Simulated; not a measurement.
# O4Cl4Ti4, PBE +U: a self-consistent calculation at fixed positions

Program: an electronic-structure code (development build), plane waves with its own PAW datasets. The cell matches entry 1534961 of the Crystallography Open Database, at 0.972 times its volume per atom.

## Input

Lengths are in Å, energies in eV and positions fractional. Keys for the starting density, mixing and convergence are left out.

```yaml
crystal:
  lattice:
    - [3.75012241, 3.32914988, 0.0]
    - [0.0, 3.32914988, 7.9687625]
    - [3.75012241, 0.0, 7.9687625]
  atoms:
    - { symbol: O, position: [0.2777, 0.4723, 0.4723] }
    - { symbol: O, position: [0.7777, 0.9723, 0.9723] }
    - { symbol: O, position: [0.2223, 0.0277, 0.0277] }
    - { symbol: O, position: [0.7223, 0.5277, 0.5277] }
    - { symbol: Cl, position: [0.41598, 0.83402, 0.83402] }
    - { symbol: Cl, position: [0.91598, 0.33402, 0.33402] }
    - { symbol: Cl, position: [0.08402, 0.66598, 0.66598] }
    - { symbol: Cl, position: [0.58402, 0.16598, 0.16598] }
    - { symbol: Ti, position: [0.05966, 0.69034, 0.19034], spin: 1.0 }
    - { symbol: Ti, position: [0.55966, 0.19034, 0.69034], spin: 1.0 }
    - { symbol: Ti, position: [0.44034, 0.80966, 0.30966], spin: 1.0 }
    - { symbol: Ti, position: [0.94034, 0.30966, 0.80966], spin: 1.0 }
kpoints:
  mp_grid: { grid: [4, 4, 4], shift: [0.0, 0.0, 0.0] }
magnetization:
  spin_polarized: true
scf:
  occupations: { method: cold, width: 0.0137 }
hamiltonian:
  pseudopotentials: { kind: paw }
  xc: pbe
  hubbard:
    projectors: all-electron-ortho-atomic
    sites: [{ species: Ti, l: d, u_eff: 3.85 }]
basis:
  ecutwfc: 420
```

## Result

- Free energy: -16594.1764 eV per cell, -1382.8480 eV per atom (its zero depends on the PAW datasets)
- Energy extrapolated to zero smearing: -16594.1764 eV per cell
- Valence electrons: 100
- k-points at the start of the run: 36 (the crystal's symmetry wasn't imposed)
- Spin: collinear
- Total spin moment of the cell: about 0.0 μB

Electrons near each atom are the smooth valence density's integral over a sphere (radii in Å: O 0.95, Cl 1.28, Ti 1.40). The spheres may overlap, only waves up to 11 Å⁻¹ are summed, and the values aren't ionic charges. The spin moments are the program's own, from other spheres that don't overlap.

| Atom | Electrons | Spin moment, μB |
|---|---|---|
| O 1 | 5.83 | 0.00 |
| O 2 | 5.83 | 0.00 |
| O 3 | 5.83 | 0.00 |
| O 4 | 5.83 | 0.00 |
| Cl 5 | 6.32 | 0.00 |
| Cl 6 | 6.32 | 0.00 |
| Cl 7 | 6.32 | 0.00 |
| Cl 8 | 6.32 | 0.00 |
| Ti 9 | 11.38 | 0.67 |
| Ti 10 | 11.38 | -0.67 |
| Ti 11 | 11.38 | 0.67 |
| Ti 12 | 11.38 | -0.67 |

Long-wave Fourier components of the smooth valence density, as its integral over the cell times exp(-iG·r), in electrons:

| h k l | d, Å | Re | Im |
|---|---|---|---|
| 0 1 1 | 7.969 | 41.0 | 0.00 |
| 0 2 2 | 3.984 | 8.43 | 0.00 |
| 1 1 2 | 3.393 | 29.2 | 0.00 |
| 1 -1 0 | 3.393 | -29.2 | 0.00 |
| 1 0 -1 | 3.072 | 13.3 | 0.00 |
| 1 2 1 | 3.072 | -13.3 | 0.00 |
| 1 2 3 | 2.731 | 5.64 | 0.00 |
| 1 -2 -1 | 2.731 | -5.64 | 0.00 |
| 0 3 3 | 2.656 | 3.75 | 0.00 |
| 1 3 2 | 2.555 | -44.5 | 0.00 |
| 1 -1 -2 | 2.555 | 44.5 | 0.00 |
| 0 1 -1 | 2.490 | 1.21 | 0.00 |
| 2 1 1 | 2.490 | -1.21 | 0.00 |
| 0 0 2 | 2.376 | -7.54 | 0.00 |

This state isn't known to be the ground state.
